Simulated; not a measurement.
# Si4Co4O12, PBE +U: a self-consistent calculation at fixed positions

Program: an electronic-structure code (development build), plane waves with its own PAW datasets. The cell is a known structure type with other elements put in, at an estimated volume. It was generated, and needn't be a real material.

## Input

Lengths are in Å, energies in eV and positions fractional. Keys for the starting density, mixing and convergence are left out.

```yaml
crystal:
  lattice:
    - [2.47094333, 1.42659848, 5.16088565]
    - [-2.47094333, 4.27979545, 0.0]
    - [2.47094333, 7.13299242, -5.16088565]
  atoms:
    - { symbol: Si, position: [0.0, 0.25, 0.25] }
    - { symbol: Si, position: [0.5, 0.25, 0.75] }
    - { symbol: Si, position: [0.0, 0.75, 0.75] }
    - { symbol: Si, position: [0.5, 0.75, 0.25] }
    - { symbol: Co, position: [0.0, 0.0, 0.0] }
    - { symbol: Co, position: [0.5, 0.0, 0.5] }
    - { symbol: Co, position: [0.0, 0.5, 0.5] }
    - { symbol: Co, position: [0.5, 0.5, 0.0] }
    - { symbol: O, position: [0.14905, 0.9519, 0.39905] }
    - { symbol: O, position: [0.64905, 0.9519, 0.89905] }
    - { symbol: O, position: [0.0, 0.5481, 0.25] }
    - { symbol: O, position: [0.5, 0.5481, 0.75] }
    - { symbol: O, position: [0.35095, 0.25, 0.60095] }
    - { symbol: O, position: [0.85095, 0.25, 0.10095] }
    - { symbol: O, position: [0.35095, 0.0481, 0.10095] }
    - { symbol: O, position: [0.85095, 0.0481, 0.60095] }
    - { symbol: O, position: [0.0, 0.4519, 0.75] }
    - { symbol: O, position: [0.5, 0.4519, 0.25] }
    - { symbol: O, position: [0.14905, 0.75, 0.89905] }
    - { symbol: O, position: [0.64905, 0.75, 0.39905] }
kpoints:
  mp_grid: { grid: [3, 4, 3], shift: [0.5, 0.0, 0.0] }
magnetization:
  spin_polarized: true
scf:
  occupations: { method: fermi_dirac }
hamiltonian:
  pseudopotentials: { kind: paw }
  xc: pbe
  hubbard: { projectors: atomic, sites: [{ species: Co, l: d, u_eff: 6.8 }] }
basis:
  ecutwfc: 420
```

## Result

- Free energy: -29849.4752 eV per cell, -1492.4738 eV per atom (its zero depends on the PAW datasets)
- Energy extrapolated to zero smearing: -29849.4752 eV per cell
- Valence electrons: 156
- k-points at the start of the run: 19
- Spin: collinear
- Total spin moment of the cell: about 0.0 μB

Electrons near each atom are the smooth valence density's integral over a sphere (radii in Å: Si 1.40, Co 1.39, O 0.95). The spheres may overlap, only waves up to 11 Å⁻¹ are summed, and the values aren't ionic charges. The spin moments are the program's own, from other spheres that don't overlap.

| Atom | Electrons | Spin moment, μB |
|---|---|---|
| Si 1 | 8.50 | 0.00 |
| Si 2 | 8.50 | 0.00 |
| Si 3 | 8.50 | 0.00 |
| Si 4 | 8.50 | 0.00 |
| Co 5 | 16.07 | -2.70 |
| Co 6 | 16.07 | -2.70 |
| Co 7 | 16.07 | 2.70 |
| Co 8 | 16.07 | 2.70 |
| O 9 | 5.94 | 0.00 |
| O 10 | 5.94 | 0.00 |
| O 11 | 5.94 | 0.00 |
| O 12 | 5.94 | 0.00 |
| O 13 | 5.94 | 0.00 |
| O 14 | 5.94 | 0.00 |
| O 15 | 5.94 | 0.00 |
| O 16 | 5.94 | 0.00 |
| O 17 | 5.94 | 0.00 |
| O 18 | 5.94 | 0.00 |
| O 19 | 5.94 | 0.00 |
| O 20 | 5.94 | 0.00 |

Long-wave Fourier components of the smooth valence density, as the integral over the cell of the density times exp(-iG·r), in electrons:

| h k l | d, Å | Re | Im |
|---|---|---|---|
| 0 0 2 | 3.745 | 39.9 | 0.00 |
| 1 1 1 | 3.745 | 39.9 | 0.00 |
| 1 -1 -1 | 3.745 | 39.9 | 0.00 |
| 2 0 0 | 2.871 | 59.2 | 0.00 |
| 1 1 -1 | 2.871 | 59.2 | 0.00 |
| 1 -1 -3 | 2.871 | 59.2 | 0.00 |
| 2 0 -2 | 2.580 | -6.11 | 0.00 |
| 1 1 3 | 2.471 | 23.7 | 0.00 |
| 1 -1 1 | 2.471 | 23.7 | 0.00 |
| 0 2 2 | 2.471 | 23.7 | 0.00 |
| 0 1 -2 | 2.229 | 34.8 | 0.00 |
| 0 1 4 | 2.229 | -34.8 | 0.00 |
| 2 1 2 | 2.229 | 34.8 | 0.00 |
| 2 -1 0 | 2.229 | -34.8 | 0.00 |

This state isn't known to be the ground state.
